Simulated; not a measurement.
# I3CsBe, r2SCAN: a self-consistent calculation at fixed positions

Program: an electronic-structure code (development build), plane waves with its own PAW datasets. The cell is a known structure type with other elements put in, at an estimated volume. It was generated, and needn't be a real material.

## Input

Lengths are in Å, energies in eV and positions fractional. Keys for the starting density, mixing and convergence are left out.

```yaml
crystal:
  lattice:
    - [4.126305, 2.382319, 3.491922]
    - [-4.126305, 2.382319, 3.491922]
    - [0.0, -4.764647, 3.491922]
  atoms:
    - { symbol: I, position: [0.50693, 0.99874, 0.50693] }
    - { symbol: I, position: [0.50693, 0.50693, 0.99874] }
    - { symbol: I, position: [0.99874, 0.50693, 0.50693] }
    - { symbol: Cs, position: [0.01, 0.01, 0.01] }
    - { symbol: Be, position: [0.53943, 0.53943, 0.53943] }
kpoints:
  mp_grid: { grid: [3, 3, 3], shift: [0.0, 0.0, 0.0] }
magnetization:
  spin_polarized: false
scf:
  occupations: { method: tetrahedron }
  lower_state_search: "off"
hamiltonian:
  pseudopotentials: { kind: paw }
  xc: r2scan
basis:
  ecutwfc: 500
```

## Result

- Free energy: -28367.3372 eV per cell, -5673.4674 eV per atom (its zero depends on the PAW datasets)
- Valence electrons: 62
- k-points at the start of the run: 6
- Spin: not polarised

Electrons near each atom are the smooth valence density's integral over a sphere (radii in Å: I 1.40, Cs 1.40, Be 1.31). The spheres may overlap, only waves up to 11 Å⁻¹ are summed, and the values aren't ionic charges.

| Atom | Electrons |
|---|---|
| I 1 | 15.08 |
| I 2 | 15.08 |
| I 3 | 15.08 |
| Cs 4 | 6.66 |
| Be 5 | 1.06 |

Long-wave Fourier components of the smooth valence density, as its integral over the cell times exp(-iG·r), in electrons:

| h k l | d, Å | Re | Im |
|---|---|---|---|
| 1 0 0 | 5.904 | -9.30 | 1.32 |
| 0 0 1 | 5.904 | -9.30 | 1.32 |
| 0 1 0 | 5.904 | -9.30 | 1.32 |
| 1 0 1 | 4.225 | -7.41 | -1.29 |
| 0 1 1 | 4.225 | -7.41 | -1.29 |
| 1 1 0 | 4.225 | -7.41 | -1.29 |
| 1 0 -1 | 4.126 | -7.19 | 0.00 |
| 1 -1 0 | 4.126 | -7.19 | 0.00 |
| 0 1 -1 | 4.126 | -7.19 | 0.00 |
| 1 1 1 | 3.492 | 37.6 | -2.92 |
| 1 -1 1 | 3.382 | 36.6 | -0.94 |
| 1 -1 -1 | 3.382 | 36.6 | 0.94 |
| 1 1 -1 | 3.382 | 36.6 | -0.94 |
| 2 0 0 | 2.952 | 32.8 | -2.13 |

This state isn't known to be the ground state.
